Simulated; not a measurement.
# Hg6Si2O7, r2SCAN: a self-consistent calculation at fixed positions

Program: an electronic-structure code (development build), plane waves with its own PAW datasets. The cell matches entry 9001301 of the Crystallography Open Database, at 0.984 times its volume per atom.

## Input

Lengths are in Å, energies in eV and positions fractional. Keys for the starting density, mixing and convergence are left out.

```yaml
crystal:
  lattice:
    - [5.846181, 3.818543, 0.0]
    - [5.846181, -3.818543, 0.0]
    - [2.206251, 0.0, -5.535615]
  atoms:
    - { symbol: Hg, position: [0.114, 0.114, 0.951] }
    - { symbol: Hg, position: [0.886, 0.886, 0.049] }
    - { symbol: Hg, position: [0.3578, 0.8732, 0.4211] }
    - { symbol: Hg, position: [0.1268, 0.6422, 0.5789] }
    - { symbol: Hg, position: [0.6422, 0.1268, 0.5789] }
    - { symbol: Hg, position: [0.8732, 0.3578, 0.4211] }
    - { symbol: Si, position: [0.6491, 0.6491, 0.895] }
    - { symbol: Si, position: [0.3509, 0.3509, 0.105] }
    - { symbol: O, position: [0.303, 0.303, 0.887] }
    - { symbol: O, position: [0.697, 0.697, 0.113] }
    - { symbol: O, position: [0.479, 0.143, 0.272] }
    - { symbol: O, position: [0.857, 0.521, 0.728] }
    - { symbol: O, position: [0.521, 0.857, 0.728] }
    - { symbol: O, position: [0.143, 0.479, 0.272] }
    - { symbol: O, position: [0.5, 0.5, 0.0] }
kpoints:
  mp_grid: { grid: [3, 3, 3], shift: [0.0, 0.0, 0.5] }
magnetization:
  spin_polarized: false
scf:
  occupations: { method: cold, width: 0.044 }
  lower_state_search: "off"
hamiltonian:
  pseudopotentials: { kind: paw }
  xc: r2scan
basis:
  ecutwfc: 500
```

## Result

- Free energy: -88227.5224 eV per cell, -5881.8348 eV per atom (its zero depends on the PAW datasets)
- Energy extrapolated to zero smearing: -88227.5224 eV per cell
- Valence electrons: 170
- k-points at the start of the run: 10
- Spin: not polarised

Electrons near each atom are the smooth valence density's integral over a sphere (radii in Å: Hg 1.40, Si 1.40, O 0.95). The spheres may overlap, only waves up to 11 Å⁻¹ are summed, and the values aren't ionic charges.

| Atom | Electrons |
|---|---|
| Hg 1 | 18.63 |
| Hg 2 | 18.63 |
| Hg 3 | 18.60 |
| Hg 4 | 18.60 |
| Hg 5 | 18.60 |
| Hg 6 | 18.60 |
| Si 7 | 7.85 |
| Si 8 | 7.85 |
| O 9 | 5.85 |
| O 10 | 5.85 |
| O 11 | 5.85 |
| O 12 | 5.85 |
| O 13 | 5.85 |
| O 14 | 5.85 |
| O 15 | 6.02 |

Long-wave Fourier components of the smooth valence density, as its integral over the cell times exp(-iG·r), in electrons:

| h k l | d, Å | Re | Im |
|---|---|---|---|
| 1 0 0 | 6.247 | 12.3 | 0.00 |
| 0 1 0 | 6.247 | 12.3 | 0.00 |
| 0 0 1 | 5.536 | -12.6 | 0.00 |
| 1 1 0 | 5.431 | -7.46 | 0.00 |
| 1 1 1 | 4.885 | -10.5 | 0.00 |
| 1 0 1 | 4.666 | 11.7 | 0.00 |
| 0 1 1 | 4.666 | 11.7 | 0.00 |
| 1 -1 0 | 3.818 | -21.4 | 0.00 |
| 1 0 -1 | 3.764 | 10.3 | 0.00 |
| 0 1 -1 | 3.764 | 10.3 | 0.00 |
| 1 2 1 | 3.350 | -4.88 | 0.00 |
| 2 1 1 | 3.350 | -4.88 | 0.00 |
| 1 1 -1 | 3.312 | 4.72 | 0.00 |
| 1 2 0 | 3.272 | -1.74 | 0.00 |

This state isn't known to be the ground state.
